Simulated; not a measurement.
# Re2O4, r2SCAN +U: a self-consistent calculation at fixed positions

Program: an electronic-structure code (development build), plane waves with its own PAW datasets. The cell is a known structure type with other elements put in, at an estimated volume. It was generated, and needn't be a real material.

## Input

Lengths are in Å, energies in eV and positions fractional. Keys for the starting density, mixing and convergence are left out.

```yaml
crystal:
  lattice:
    - [4.57469373, 0.0, 0.0]
    - [0.0, 4.57469373, 0.0]
    - [0.0, 0.0, 3.00718259]
  atoms:
    - { symbol: Re, position: [0.0, 0.0, 0.0], spin: 3.0 }
    - { symbol: Re, position: [0.5, 0.5, 0.5], spin: 3.0 }
    - { symbol: O, position: [0.304, 0.304, 0.0] }
    - { symbol: O, position: [0.696, 0.696, 0.0] }
    - { symbol: O, position: [0.804, 0.196, 0.5] }
    - { symbol: O, position: [0.196, 0.804, 0.5] }
kpoints:
  mp_grid: { grid: [4, 4, 6], shift: [0.0, 0.0, 0.0] }
magnetization:
  spin_polarized: true
scf:
  occupations: { method: gaussian, width: 0.0682 }
hamiltonian:
  pseudopotentials: { kind: paw }
  xc: r2scan
  hubbard:
    projectors: all-electron-ortho-atomic
    sites: [{ species: Re, l: d, u_eff: 1.66 }]
basis:
  ecutwfc: 500
```

## Result

- Free energy: -24031.2893 eV per cell, -4005.2149 eV per atom (its zero depends on the PAW datasets)
- Energy extrapolated to zero smearing: -24031.2888 eV per cell
- Valence electrons: 54
- k-points at the start of the run: 52 (the crystal's symmetry wasn't imposed)
- Spin: collinear
- Total spin moment of the cell: about 0.0 μB

Electrons near each atom are the smooth valence density's integral over a sphere (radii in Å: Re 1.40, O 0.95). The spheres may overlap, only waves up to 11 Å⁻¹ are summed, and the values aren't ionic charges. The spin moments are the program's own, from other spheres that don't overlap.

| Atom | Electrons | Spin moment, μB |
|---|---|---|
| Re 1 | 14.41 | -1.31 |
| Re 2 | 14.41 | 1.31 |
| O 3 | 5.94 | 0.07 |
| O 4 | 5.94 | 0.07 |
| O 5 | 5.94 | -0.07 |
| O 6 | 5.94 | -0.07 |

Long-wave Fourier components of the smooth valence density, as its integral over the cell times exp(-iG·r), in electrons:

| h k l | d, Å | Re | Im |
|---|---|---|---|
| 1 1 0 | 3.235 | 19.4 | 0.00 |
| 1 -1 0 | 3.235 | 19.4 | 0.00 |
| 0 1 1 | 2.513 | 8.04 | 0.00 |
| 0 1 -1 | 2.513 | 8.04 | 0.00 |
| 1 0 1 | 2.513 | 8.04 | 0.00 |
| 1 0 -1 | 2.513 | 8.04 | 0.00 |
| 0 2 0 | 2.287 | 0.53 | 0.00 |
| 2 0 0 | 2.287 | 0.53 | 0.00 |
| 1 1 1 | 2.203 | -12.3 | 0.00 |
| 1 1 -1 | 2.203 | -12.3 | 0.00 |
| 1 -1 1 | 2.203 | 12.3 | 0.00 |
| 1 -1 -1 | 2.203 | 12.3 | 0.00 |
| 1 2 0 | 2.046 | 7.49 | 0.00 |
| 1 -2 0 | 2.046 | -7.49 | 0.00 |

This state isn't known to be the ground state.
